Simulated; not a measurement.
# C2O7Fe2, r2SCAN: a self-consistent calculation at fixed positions

Program: an electronic-structure code (development build), plane waves with its own PAW datasets. The cell is a known structure type with other elements put in, at an estimated volume. It was generated, and needn't be a real material.

## Input

Lengths are in Å, energies in eV and positions fractional. Keys for the starting density, mixing and convergence are left out.

```yaml
crystal:
  lattice:
    - [3.18769328, 3.79049279, 0.0]
    - [3.18769328, -3.79049279, 0.0]
    - [1.38066762, 0.0, -4.04410761]
  atoms:
    - { symbol: C, position: [0.1998, 0.1998, 0.0883] }
    - { symbol: C, position: [0.8002, 0.8002, 0.9117] }
    - { symbol: O, position: [0.0, 0.0, 0.0] }
    - { symbol: O, position: [0.3568, 0.0502, 0.2708] }
    - { symbol: O, position: [0.9498, 0.6432, 0.7292] }
    - { symbol: O, position: [0.6432, 0.9498, 0.7292] }
    - { symbol: O, position: [0.0502, 0.3568, 0.2708] }
    - { symbol: O, position: [0.3759, 0.3759, 0.7839] }
    - { symbol: O, position: [0.6241, 0.6241, 0.2161] }
    - { symbol: Fe, position: [0.3122, 0.6878, 0.5] }
    - { symbol: Fe, position: [0.6878, 0.3122, 0.5] }
kpoints:
  mp_grid: { grid: [4, 4, 5], shift: [0.5, 0.5, 0.5] }
magnetization:
  spin_polarized: false
scf:
  occupations: { method: fermi_dirac }
  lower_state_search: "off"
hamiltonian:
  pseudopotentials: { kind: paw }
  xc: r2scan
basis:
  ecutwfc: 500
```

## Result

- Free energy: -13445.4852 eV per cell, -1222.3168 eV per atom (its zero depends on the PAW datasets)
- Energy extrapolated to zero smearing: -13445.3534 eV per cell
- Valence electrons: 82
- k-points at the start of the run: 26
- Spin: not polarised

Electrons near each atom are the smooth valence density's integral over a sphere (radii in Å: C 1.06, O 0.95, Fe 1.40). The spheres may overlap, only waves up to 11 Å⁻¹ are summed, and the values aren't ionic charges.

| Atom | Electrons |
|---|---|
| C 1 | 5.18 |
| C 2 | 5.18 |
| O 3 | 6.00 |
| O 4 | 5.88 |
| O 5 | 5.88 |
| O 6 | 5.88 |
| O 7 | 5.88 |
| O 8 | 5.95 |
| O 9 | 5.95 |
| Fe 10 | 16.66 |
| Fe 11 | 16.66 |

Long-wave Fourier components of the smooth valence density, as its integral over the cell times exp(-iG·r), in electrons:

| h k l | d, Å | Re | Im |
|---|---|---|---|
| 0 1 0 | 4.721 | -7.25 | 0.00 |
| 1 0 0 | 4.721 | -7.25 | 0.00 |
| 0 0 1 | 4.044 | -16.8 | 0.00 |
| 1 -1 0 | 3.791 | -4.98 | 0.00 |
| 0 1 1 | 3.546 | 7.38 | 0.00 |
| 1 0 1 | 3.546 | 7.38 | 0.00 |
| 1 1 0 | 3.017 | 9.28 | 0.00 |
| 1 1 1 | 2.910 | -37.6 | 0.00 |
| 1 -1 1 | 2.766 | 24.8 | 0.00 |
| 1 -1 -1 | 2.766 | 24.8 | 0.00 |
| 0 1 -1 | 2.747 | 16.6 | 0.00 |
| 1 0 -1 | 2.747 | 16.6 | 0.00 |
| 0 2 0 | 2.360 | -7.89 | 0.00 |
| 2 0 0 | 2.360 | -7.89 | 0.00 |

This state isn't known to be the ground state.
